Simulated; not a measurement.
# RbCd4Te3, PBE: a self-consistent calculation at fixed positions

Program: an electronic-structure code (development build), plane waves with its own PAW datasets. The cell is a known structure type with other elements put in, then strained and with its atoms displaced. It was generated, and needn't be a real material.

## Input

Lengths are in Å, energies in eV and positions fractional. Keys for the starting density, mixing and convergence are left out.

```yaml
crystal:
  lattice:
    - [4.771993, 0.013552, 0.010155]
    - [-2.37426, 4.120141, -0.066679]
    - [-2.354139, 1.173117, 13.73434]
  atoms:
    - { symbol: Rb, position: [0.475746, 0.467459, 0.491706] }
    - { symbol: Cd, position: [0.112448, 0.918712, 0.242596] }
    - { symbol: Cd, position: [0.925586, 0.115431, 0.738276] }
    - { symbol: Cd, position: [0.34296, 0.713384, 0.910234] }
    - { symbol: Cd, position: [0.685951, 0.312405, 0.105631] }
    - { symbol: Te, position: [0.239229, 0.834381, 0.699231] }
    - { symbol: Te, position: [0.797784, 0.297694, 0.321808] }
    - { symbol: Te, position: [0.963771, 0.02311, 0.983964] }
kpoints:
  mp_grid: { grid: [5, 5, 2], shift: [0.0, 0.0, 0.5] }
magnetization:
  spin_polarized: false
scf:
  occupations: { method: fermi_dirac }
  lower_state_search: "off"
hamiltonian:
  pseudopotentials: { kind: paw }
  xc: pbe
basis:
  ecutwfc: 420
```

## Result

- Free energy: -57226.3565 eV per cell, -7153.2946 eV per atom (its zero depends on the PAW datasets)
- Energy extrapolated to zero smearing: -57226.2864 eV per cell
- Valence electrons: 137
- k-points at the start of the run: 25
- Spin: not polarised

Electrons near each atom are the smooth valence density's integral over a sphere (radii in Å: Rb 1.40, Cd 1.40, Te 1.40). The spheres may overlap, only waves up to 11 Å⁻¹ are summed, and the values aren't ionic charges.

| Atom | Electrons |
|---|---|
| Rb 1 | 7.46 |
| Cd 2 | 18.67 |
| Cd 3 | 18.75 |
| Cd 4 | 18.73 |
| Cd 5 | 18.65 |
| Te 6 | 14.20 |
| Te 7 | 14.17 |
| Te 8 | 14.08 |

Long-wave Fourier components of the smooth valence density, as its integral over the cell times exp(-iG·r), in electrons:

| h k l | d, Å | Re | Im |
|---|---|---|---|
| 0 0 1 | 13.755 | 26.7 | 0.22 |
| 0 0 2 | 6.878 | -23.0 | 0.73 |
| 0 0 3 | 4.585 | 20.8 | -0.23 |
| 0 1 0 | 4.117 | 24.6 | -6.03 |
| 1 0 0 | 4.116 | 21.4 | -0.45 |
| 1 -1 -1 | 4.093 | 32.1 | 2.10 |
| 1 0 -1 | 4.069 | -17.2 | 1.27 |
| 1 -1 0 | 4.055 | -15.5 | -2.61 |
| 0 1 1 | 4.023 | -9.96 | 13.8 |
| 0 1 -1 | 3.870 | 26.4 | -6.02 |
| 1 0 1 | 3.829 | 20.9 | 1.80 |
| 1 -1 -2 | 3.803 | 36.6 | 12.2 |
| 1 0 -2 | 3.718 | -36.9 | 6.04 |
| 1 -1 1 | 3.714 | -40.0 | 8.64 |

This state isn't known to be the ground state.
